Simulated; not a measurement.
# Li4Ga2Ag2, a composed functional: a self-consistent calculation at fixed positions

Program: an electronic-structure code (development build), plane waves with its own PAW datasets. The cell is a known structure type with other elements put in, at an estimated volume. It was generated, and needn't be a real material.

## Input

Lengths are in Å, energies in eV and positions fractional. Keys for the starting density, mixing and convergence are left out.

```yaml
crystal:
  lattice:
    - [3.682827, 3.675031, 0.0]
    - [3.682827, -3.675031, 0.0]
    - [3.545584, 0.0, -4.470211]
  atoms:
    - { symbol: Li, position: [0.998, 0.68, 0.773] }
    - { symbol: Li, position: [0.68, 0.998, 0.273] }
    - { symbol: Ga, position: [0.6173, 0.3747, 0.989] }
    - { symbol: Ga, position: [0.3747, 0.6173, 0.489] }
    - { symbol: Li, position: [0.511, 0.275, 0.713] }
    - { symbol: Li, position: [0.275, 0.511, 0.213] }
    - { symbol: Ag, position: [0.0947, 0.9053, 0.0] }
    - { symbol: Ag, position: [0.9053, 0.0947, 0.5] }
kpoints:
  mp_grid: { grid: [4, 4, 4], shift: [0.0, 0.0, 0.5] }
magnetization:
  spin_polarized: false
scf:
  occupations: { method: fermi_dirac }
  lower_state_search: "off"
hamiltonian:
  pseudopotentials: { kind: paw }
  xc: { exchange: { slater: 0.28, rpbe: 0.72 }, correlation: lyp }
basis:
  ecutwfc: 420
```

## Result

- Free energy: -23402.9271 eV per cell, -2925.3659 eV per atom (its zero depends on the PAW datasets)
- Energy extrapolated to zero smearing: -23402.8961 eV per cell
- Valence electrons: 76
- k-points at the start of the run: 20
- Spin: not polarised

Electrons near each atom are the smooth valence density's integral over a sphere (radii in Å: Li 1.40, Ga 1.40, Ag 1.40). The spheres may overlap, only waves up to 11 Å⁻¹ are summed, and the values aren't ionic charges.

| Atom | Electrons |
|---|---|
| Li 1 | 3.86 |
| Li 2 | 3.86 |
| Ga 3 | 12.09 |
| Ga 4 | 12.09 |
| Li 5 | 3.72 |
| Li 6 | 3.72 |
| Ag 7 | 18.11 |
| Ag 8 | 18.11 |

Long-wave Fourier components of the smooth valence density, as the integral over the cell of the density times exp(-iG·r), in electrons:

| h k l | d, Å | Re | Im |
|---|---|---|---|
| 1 0 0 | 4.539 | 8.96 | -0.39 |
| 0 1 0 | 4.539 | 8.96 | -0.39 |
| 1 0 1 | 4.454 | -0.81 | -2.15 |
| 0 1 1 | 4.454 | 0.81 | 2.15 |
| 1 -1 0 | 3.675 | 10.2 | 0.00 |
| 1 1 0 | 2.885 | 41.4 | 7.63 |
| 1 -1 1 | 2.839 | 7.86 | -39.6 |
| 1 -1 -1 | 2.839 | -7.86 | -39.6 |
| 1 1 2 | 2.800 | 42.4 | -3.69 |
| 1 0 -1 | 2.610 | 1.41 | -2.75 |
| 0 1 -1 | 2.610 | -1.41 | 2.75 |
| 2 0 1 | 2.601 | 1.03 | -31.0 |
| 0 2 1 | 2.601 | -1.03 | 31.0 |
| 0 1 2 | 2.562 | 6.25 | -0.86 |

This state isn't known to be the ground state.
